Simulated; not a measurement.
# Lu2Zn2, a composed functional: a self-consistent calculation at fixed positions

Program: an electronic-structure code (development build), plane waves with its own PAW datasets. The cell is strained, with displaced atoms. It was generated, and needn't be a real material.

## Input

Lengths are in Å, energies in eV and positions fractional. Keys for the starting density, mixing and convergence are left out.

```yaml
crystal:
  lattice:
    - [6.84323, -0.131775, 0.247298]
    - [-0.065888, 3.443865, -0.053003]
    - [0.123649, -0.053003, 3.463339]
  atoms:
    - { symbol: Lu, position: [0.033365, 0.96201, 0.973254] }
    - { symbol: Lu, position: [0.498035, 0.002513, 0.981801] }
    - { symbol: Zn, position: [0.233998, 0.447893, 0.499861] }
    - { symbol: Zn, position: [0.768112, 0.568405, 0.479072] }
kpoints:
  mp_grid: { grid: [3, 5, 5], shift: [0.5, 0.0, 0.5] }
magnetization:
  spin_polarized: false
scf:
  occupations: { method: gaussian, width: 0.1007 }
  lower_state_search: "off"
hamiltonian:
  pseudopotentials: { kind: paw }
  xc: { exchange: r2scan, correlation: pbesol }
basis:
  ecutwfc: 500
```

## Result

- Free energy: -36172.8203 eV per cell, -9043.2051 eV per atom (its zero depends on the PAW datasets)
- Energy extrapolated to zero smearing: -36172.8149 eV per cell
- Valence electrons: 74
- k-points at the start of the run: 38
- Spin: not polarised

Electrons near each atom are the smooth valence density's integral over a sphere (radii in Å: Lu 1.40, Zn 1.40). The spheres may overlap, only waves up to 11 Å⁻¹ are summed, and the values aren't ionic charges.

| Atom | Electrons |
|---|---|
| Lu 1 | 22.97 |
| Lu 2 | 22.85 |
| Zn 3 | 11.52 |
| Zn 4 | 11.33 |

Long-wave Fourier components of the smooth valence density, as its integral over the cell times exp(-iG·r), in electrons:

| h k l | d, Å | Re | Im |
|---|---|---|---|
| 1 0 0 | 6.827 | 1.90 | -5.06 |
| 0 0 1 | 3.455 | 18.4 | 4.02 |
| 0 1 0 | 3.441 | 19.4 | 4.98 |
| 2 0 0 | 3.413 | 17.4 | -6.84 |
| 1 0 1 | 3.175 | -0.58 | -3.02 |
| 1 -1 0 | 3.119 | 2.99 | -7.91 |
| 1 1 0 | 3.028 | -7.99 | 1.01 |
| 1 0 -1 | 2.999 | -4.01 | -4.37 |
| 2 0 1 | 2.519 | 44.9 | -0.90 |
| 0 1 -1 | 2.474 | 43.4 | -2.46 |
| 2 -1 0 | 2.469 | 41.7 | -8.03 |
| 0 1 1 | 2.404 | 42.2 | 7.47 |
| 1 -1 1 | 2.386 | -5.23 | -6.66 |
| 2 1 0 | 2.380 | 41.1 | -3.27 |

This state isn't known to be the ground state.
